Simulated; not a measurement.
# Co7B2NiNd2, PBE: a self-consistent calculation at fixed positions

Program: an electronic-structure code (development build), plane waves with its own PAW datasets. The cell is a crystal's, with a point defect. It was generated, and needn't be a real material.

## Input

Lengths are in Å, energies in eV and positions fractional. Keys for the starting density, mixing and convergence are left out.

```yaml
crystal:
  lattice:
    - [2.696039, 4.49146, -0.04623]
    - [-2.483729, 4.368882, -0.037663]
    - [-0.011532, -0.065199, 6.85247]
  atoms:
    - { symbol: Co, position: [0.317568, 0.341839, 0.009032] }
    - { symbol: Co, position: [0.659685, 0.651691, 0.992979] }
    - { symbol: B, position: [0.335634, 0.318758, 0.487182] }
    - { symbol: B, position: [0.660778, 0.668958, 0.510829] }
    - { symbol: Co, position: [0.503813, 0.489666, 0.292279] }
    - { symbol: Ni, position: [0.473197, 0.989539, 0.280067] }
    - { symbol: Co, position: [0.999604, 0.503887, 0.272287] }
    - { symbol: Co, position: [0.996269, 0.487199, 0.708921] }
    - { symbol: Co, position: [0.50711, 0.007927, 0.718458] }
    - { symbol: Co, position: [0.517016, 0.491153, 0.724299] }
    - { symbol: Nd, position: [0.001041, 0.988531, 0.009737] }
    - { symbol: Nd, position: [0.009276, 0.01991, 0.506482] }
kpoints:
  mp_grid: { grid: [4, 4, 3], shift: [0.0, 0.5, 0.0] }
magnetization:
  spin_polarized: false
scf:
  occupations: { method: fermi_dirac }
  lower_state_search: "off"
hamiltonian:
  pseudopotentials: { kind: paw }
  xc: pbe
basis:
  ecutwfc: 420
```

## Result

- Free energy: -56696.2442 eV per cell, -4724.6870 eV per atom (its zero depends on the PAW datasets)
- Energy extrapolated to zero smearing: -56695.5762 eV per cell
- Valence electrons: 171
- k-points at the start of the run: 24
- Spin: not polarised

Electrons near each atom are the smooth valence density's integral over a sphere (radii in Å: Co 1.39, B 1.15, Ni 1.38, Nd 1.40). The spheres may overlap, only waves up to 11 Å⁻¹ are summed, and the values aren't ionic charges.

| Atom | Electrons |
|---|---|
| Co 1 | 16.78 |
| Co 2 | 16.81 |
| B 3 | 2.97 |
| B 4 | 2.99 |
| Co 5 | 17.05 |
| Ni 6 | 18.04 |
| Co 7 | 16.93 |
| Co 8 | 17.01 |
| Co 9 | 17.03 |
| Co 10 | 17.00 |
| Nd 11 | 11.61 |
| Nd 12 | 11.68 |

Long-wave Fourier components of the smooth valence density, as its integral over the cell times exp(-iG·r), in electrons:

| h k l | d, Å | Re | Im |
|---|---|---|---|
| 0 0 1 | 6.851 | 7.31 | -1.51 |
| 1 0 0 | 4.563 | -27.1 | -1.34 |
| 1 1 0 | 4.426 | -26.5 | -6.10 |
| 0 1 0 | 4.378 | -27.7 | -3.22 |
| 1 0 -1 | 3.819 | 0.61 | -0.65 |
| 1 0 1 | 3.777 | -11.4 | -0.46 |
| 1 1 -1 | 3.750 | -5.50 | 0.29 |
| 0 1 -1 | 3.701 | -9.72 | 2.97 |
| 1 1 1 | 3.686 | -5.80 | 3.06 |
| 0 1 1 | 3.677 | -6.47 | 0.91 |
| 0 0 2 | 3.426 | -29.4 | -2.11 |
| 1 0 -2 | 2.756 | 22.1 | 4.85 |
| 1 1 -2 | 2.734 | 19.9 | -2.99 |
| 1 0 2 | 2.724 | 21.0 | -7.54 |

This state isn't known to be the ground state.
